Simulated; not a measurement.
# Ca2O10CsTa3, r2SCAN: a self-consistent calculation at fixed positions

Program: an electronic-structure code (development build), plane waves with its own PAW datasets. The cell is a known structure type with other elements put in, at an estimated volume. It was generated, and needn't be a real material.

## Input

Lengths are in Å, energies in eV and positions fractional. Keys for the starting density, mixing and convergence are left out.

```yaml
crystal:
  lattice:
    - [3.906117, 0.0, 0.0]
    - [0.0, 3.906117, 0.0]
    - [0.0, 0.0, 15.234393]
  atoms:
    - { symbol: Ca, position: [0.5, 0.5, 0.146] }
    - { symbol: Ca, position: [0.5, 0.5, 0.854] }
    - { symbol: O, position: [0.0, 0.0, 0.404] }
    - { symbol: O, position: [0.0, 0.0, 0.596] }
    - { symbol: O, position: [0.0, 0.5, 0.264] }
    - { symbol: O, position: [0.5, 0.0, 0.264] }
    - { symbol: O, position: [0.0, 0.5, 0.736] }
    - { symbol: O, position: [0.5, 0.0, 0.736] }
    - { symbol: O, position: [0.0, 0.5, 0.0] }
    - { symbol: O, position: [0.5, 0.0, 0.0] }
    - { symbol: O, position: [0.0, 0.0, 0.122] }
    - { symbol: O, position: [0.0, 0.0, 0.878] }
    - { symbol: Cs, position: [0.5, 0.5, 0.5] }
    - { symbol: Ta, position: [0.0, 0.0, 0.0] }
    - { symbol: Ta, position: [0.0, 0.0, 0.2835] }
    - { symbol: Ta, position: [0.0, 0.0, 0.7165] }
kpoints:
  mp_grid: { grid: [5, 5, 2], shift: [0.0, 0.0, 0.5] }
magnetization:
  spin_polarized: false
scf:
  occupations: { method: methfessel_paxton, width: 0.0297 }
  lower_state_search: "off"
hamiltonian:
  pseudopotentials: { kind: paw }
  xc: r2scan
basis:
  ecutwfc: 500
```

## Result

- Free energy: -44871.3234 eV per cell, -2804.4577 eV per atom (its zero depends on the PAW datasets)
- Energy extrapolated to zero smearing: -44871.3234 eV per cell
- Valence electrons: 128
- k-points at the start of the run: 6
- Spin: not polarised

Electrons near each atom are the smooth valence density's integral over a sphere (radii in Å: Ca 1.40, O 0.95, Cs 1.40, Ta 1.40). The spheres may overlap, only waves up to 11 Å⁻¹ are summed, and the values aren't ionic charges.

| Atom | Electrons |
|---|---|
| Ca 1 | 8.29 |
| Ca 2 | 8.29 |
| O 3 | 5.70 |
| O 4 | 5.70 |
| O 5 | 5.84 |
| O 6 | 5.84 |
| O 7 | 5.84 |
| O 8 | 5.84 |
| O 9 | 5.87 |
| O 10 | 5.87 |
| O 11 | 5.81 |
| O 12 | 5.81 |
| Cs 13 | 6.70 |
| Ta 14 | 12.52 |
| Ta 15 | 11.97 |
| Ta 16 | 11.97 |

Long-wave Fourier components of the smooth valence density, as its integral over the cell times exp(-iG·r), in electrons:

| h k l | d, Å | Re | Im |
|---|---|---|---|
| 0 0 1 | 15.234 | 19.0 | 0.00 |
| 0 0 2 | 7.617 | -13.1 | 0.00 |
| 0 0 3 | 5.078 | 13.1 | 0.00 |
| 0 1 0 | 3.906 | 27.4 | 0.00 |
| 1 0 0 | 3.906 | 27.4 | 0.00 |
| 0 0 4 | 3.809 | 23.2 | 0.00 |
| 0 1 1 | 3.784 | 0.03 | 0.00 |
| 0 1 -1 | 3.784 | 0.03 | 0.00 |
| 1 0 1 | 3.784 | 0.03 | 0.00 |
| 1 0 -1 | 3.784 | 0.03 | 0.00 |
| 0 1 2 | 3.476 | -2.80 | 0.00 |
| 0 1 -2 | 3.476 | -2.80 | 0.00 |
| 1 0 2 | 3.476 | -2.80 | 0.00 |
| 1 0 -2 | 3.476 | -2.80 | 0.00 |

This state isn't known to be the ground state.
